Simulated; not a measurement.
# Lu4I4O4, PBEsol: a self-consistent calculation at fixed positions

Program: an electronic-structure code (development build), plane waves with its own PAW datasets. The cell is a known structure type with other elements put in, at an estimated volume, with no exact symmetry. It was generated, and needn't be a real material.

## Input

Lengths are in Å, energies in eV and positions fractional. Keys for the starting density, mixing and convergence are left out.

```yaml
crystal:
  lattice:
    - [8.07345675, 0.00061839, -0.04480626]
    - [0.00030919, 3.94114789, -0.03996986]
    - [-0.053353, -0.095188, 9.21653262]
  atoms:
    - { symbol: Lu, position: [0.362682, 0.743067, 0.399484] }
    - { symbol: Lu, position: [0.867644, 0.788497, 0.369824] }
    - { symbol: Lu, position: [0.134293, 0.265273, 0.60743] }
    - { symbol: Lu, position: [0.630212, 0.256874, 0.61577] }
    - { symbol: I, position: [0.129484, 0.321035, 0.171106] }
    - { symbol: I, position: [0.62934, 0.2619, 0.161496] }
    - { symbol: I, position: [0.356896, 0.792881, 0.820109] }
    - { symbol: I, position: [0.88265, 0.755964, 0.822015] }
    - { symbol: O, position: [0.378133, 0.191729, 0.505258] }
    - { symbol: O, position: [0.891336, 0.234857, 0.483365] }
    - { symbol: O, position: [0.130166, 0.746401, 0.458472] }
    - { symbol: O, position: [0.609195, 0.732715, 0.512643] }
kpoints:
  mp_grid: { grid: [3, 5, 2], shift: [0.5, 0.0, 0.0] }
magnetization:
  spin_polarized: false
scf:
  occupations: { method: fermi_dirac }
  lower_state_search: "off"
hamiltonian:
  pseudopotentials: { kind: paw }
  xc: pbesol
basis:
  ecutwfc: 420
```

## Result

- Free energy: -90438.2456 eV per cell, -7536.5205 eV per atom (its zero depends on the PAW datasets)
- Energy extrapolated to zero smearing: -90438.2456 eV per cell
- Valence electrons: 192
- k-points at the start of the run: 16
- Spin: not polarised

Electrons near each atom are the smooth valence density's integral over a sphere (radii in Å: Lu 1.40, I 1.40, O 0.95). The spheres may overlap, only waves up to 11 Å⁻¹ are summed, and the values aren't ionic charges.

| Atom | Electrons |
|---|---|
| Lu 1 | 23.33 |
| Lu 2 | 22.92 |
| Lu 3 | 22.84 |
| Lu 4 | 22.89 |
| I 5 | 15.11 |
| I 6 | 15.09 |
| I 7 | 15.09 |
| I 8 | 15.08 |
| O 9 | 5.76 |
| O 10 | 5.71 |
| O 11 | 5.75 |
| O 12 | 5.71 |

Long-wave Fourier components of the smooth valence density, as its integral over the cell times exp(-iG·r), in electrons:

| h k l | d, Å | Re | Im |
|---|---|---|---|
| 0 0 1 | 9.215 | -64.8 | -1.08 |
| 1 0 0 | 8.073 | 1.75 | -3.59 |
| 1 0 -1 | 6.107 | 0.04 | 8.00 |
| 1 0 1 | 6.038 | 3.86 | -0.01 |
| 0 0 2 | 4.607 | 2.73 | -0.15 |
| 2 0 0 | 4.037 | -9.56 | -0.47 |
| 1 0 -2 | 4.021 | -8.48 | -12.4 |
| 1 0 2 | 3.982 | -3.13 | 1.42 |
| 0 1 0 | 3.941 | 0.25 | 0.69 |
| 2 0 -1 | 3.713 | -4.01 | -1.83 |
| 2 0 1 | 3.682 | 10.1 | -0.62 |
| 0 1 -1 | 3.650 | -12.5 | -4.54 |
| 0 1 1 | 3.597 | 5.85 | 3.47 |
| 1 -1 0 | 3.541 | -4.75 | 2.51 |

This state isn't known to be the ground state.
